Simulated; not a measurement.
# GaMn3N, HSE06: a self-consistent calculation at fixed positions

Program: an electronic-structure code (development build), plane waves with its own PAW datasets. The cell is strained, with displaced atoms. It was generated, and needn't be a real material.

## Input

Lengths are in Å, energies in eV and positions fractional. Keys for the starting density, mixing and convergence are left out.

```yaml
crystal:
  lattice:
    - [3.778057, 0.049169, -0.046592]
    - [0.049169, 3.882066, -0.011247]
    - [-0.046592, -0.011247, 3.839956]
  atoms:
    - { symbol: Ga, position: [0.967962, 0.003427, 0.002781] }
    - { symbol: Mn, position: [0.013289, 0.44661, 0.492545], spin: 4.5 }
    - { symbol: Mn, position: [0.509228, 0.012969, 0.467626], spin: 4.5 }
    - { symbol: Mn, position: [0.464447, 0.526672, 0.028462], spin: 4.5 }
    - { symbol: "N", position: [0.503492, 0.472122, 0.539484] }
kpoints:
  mp_grid: { grid: [5, 5, 5], shift: [0, 0, 0] }
magnetization:
  spin_polarized: true
scf:
  occupations: { method: fermi_dirac, width: 0.0216 }
hamiltonian:
  pseudopotentials: { kind: paw }
  xc: hse06
basis:
  ecutwfc: 420
```

## Result

- Free energy: -15861.1281 eV per cell, -3172.2256 eV per atom (its zero depends on the PAW datasets)
- Energy extrapolated to zero smearing: -15861.1270 eV per cell
- Valence electrons: 63
- k-points at the start of the run: 63
- Spin: collinear
- Total spin moment of the cell: about 3.4 μB

Electrons near each atom are the smooth valence density's integral over a sphere (radii in Å: Ga 1.40, Mn 1.40, N 1.02). The spheres may overlap, only waves up to 11 Å⁻¹ are summed, and the values aren't ionic charges. The spin moments are the program's own, from other spheres that don't overlap.

| Atom | Electrons | Spin moment, μB |
|---|---|---|
| Ga 1 | 12.45 | -0.08 |
| Mn 2 | 15.24 | -3.06 |
| Mn 3 | 15.22 | 2.94 |
| Mn 4 | 15.11 | 3.12 |
| N 5 | 5.38 | -0.03 |

Long-wave Fourier components of the smooth valence density, as the integral over the cell of the density times exp(-iG·r), in electrons:

| h k l | d, Å | Re | Im |
|---|---|---|---|
| 0 1 0 | 3.881 | -4.61 | -3.82 |
| 0 0 1 | 3.839 | -5.26 | -4.29 |
| 1 0 0 | 3.776 | -5.33 | -0.78 |
| 1 1 0 | 2.742 | 2.21 | 1.49 |
| 0 1 -1 | 2.737 | 1.67 | 6.77 |
| 1 0 -1 | 2.725 | 2.23 | -2.51 |
| 0 1 1 | 2.722 | 1.90 | 5.23 |
| 1 -1 0 | 2.673 | 1.79 | 8.67 |
| 1 0 1 | 2.660 | 1.61 | 2.05 |
| 1 1 -1 | 2.254 | 29.4 | 1.28 |
| 1 1 1 | 2.209 | 29.2 | 3.36 |
| 1 -1 -1 | 2.208 | 27.2 | 0.93 |
| 1 -1 1 | 2.180 | 28.5 | 3.17 |
| 0 2 0 | 1.940 | 28.4 | 1.35 |

This state isn't known to be the ground state.
